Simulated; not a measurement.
# ReBr6Rb2, r2SCAN: a self-consistent calculation at fixed positions

Program: an electronic-structure code (development build), plane waves with its own PAW datasets. The cell is a known structure type with other elements put in, at an estimated volume. It was generated, and needn't be a real material.

## Input

Lengths are in Å, energies in eV and positions fractional. Keys for the starting density, mixing and convergence are left out.

```yaml
crystal:
  lattice:
    - [3.58221, 6.204565, 0.0]
    - [-3.58221, 6.204565, 0.0]
    - [0.0, 0.0, 5.64022]
  atoms:
    - { symbol: Re, position: [0.0, 0.0, 0.0] }
    - { symbol: Br, position: [0.3151, 0.8425, 0.2231] }
    - { symbol: Br, position: [0.8424, 0.3151, 0.2231] }
    - { symbol: Br, position: [0.8425, 0.8424, 0.2231] }
    - { symbol: Br, position: [0.1576, 0.1575, 0.7769] }
    - { symbol: Br, position: [0.1575, 0.6849, 0.7769] }
    - { symbol: Br, position: [0.6849, 0.1576, 0.7769] }
    - { symbol: Rb, position: [0.3333, 0.3334, 0.2971] }
    - { symbol: Rb, position: [0.6667, 0.6666, 0.7029] }
kpoints:
  mp_grid: { grid: [3, 3, 3], shift: [0.0, 0.0, 0.5] }
magnetization:
  spin_polarized: false
scf:
  occupations: { method: fermi_dirac, width: 0.0121 }
  lower_state_search: "off"
hamiltonian:
  pseudopotentials: { kind: paw }
  xc: r2scan
basis:
  ecutwfc: 500
```

## Result

- Free energy: -34201.5631 eV per cell, -3800.1737 eV per atom (its zero depends on the PAW datasets)
- Energy extrapolated to zero smearing: -34201.5590 eV per cell
- Valence electrons: 75
- k-points at the start of the run: 10
- Spin: not polarised

Electrons near each atom are the smooth valence density's integral over a sphere (radii in Å: Re 1.40, Br 1.40, Rb 1.40). The spheres may overlap, only waves up to 11 Å⁻¹ are summed, and the values aren't ionic charges.

| Atom | Electrons |
|---|---|
| Re 1 | 14.29 |
| Br 2 | 6.31 |
| Br 3 | 6.31 |
| Br 4 | 6.31 |
| Br 5 | 6.31 |
| Br 6 | 6.31 |
| Br 7 | 6.31 |
| Rb 8 | 7.46 |
| Rb 9 | 7.46 |

Long-wave Fourier components of the smooth valence density, as its integral over the cell times exp(-iG·r), in electrons:

| h k l | d, Å | Re | Im |
|---|---|---|---|
| 0 1 0 | 6.205 | 13.6 | 0.00 |
| 1 0 0 | 6.205 | 13.6 | 0.00 |
| 1 1 0 | 6.205 | 13.6 | 0.00 |
| 0 0 1 | 5.640 | 13.9 | 0.00 |
| 0 1 1 | 4.173 | 10.4 | 0.00 |
| 0 1 -1 | 4.173 | 16.2 | 0.00 |
| 1 0 1 | 4.173 | 10.4 | 0.00 |
| 1 0 -1 | 4.173 | 16.2 | 0.00 |
| 1 1 1 | 4.173 | 16.2 | 0.00 |
| 1 1 -1 | 4.173 | 10.4 | 0.00 |
| 1 -1 0 | 3.582 | 12.3 | -0.01 |
| 1 2 0 | 3.582 | 12.3 | -0.01 |
| 2 1 0 | 3.582 | 12.3 | 0.01 |
| 0 2 0 | 3.102 | -4.86 | 0.00 |

This state isn't known to be the ground state.
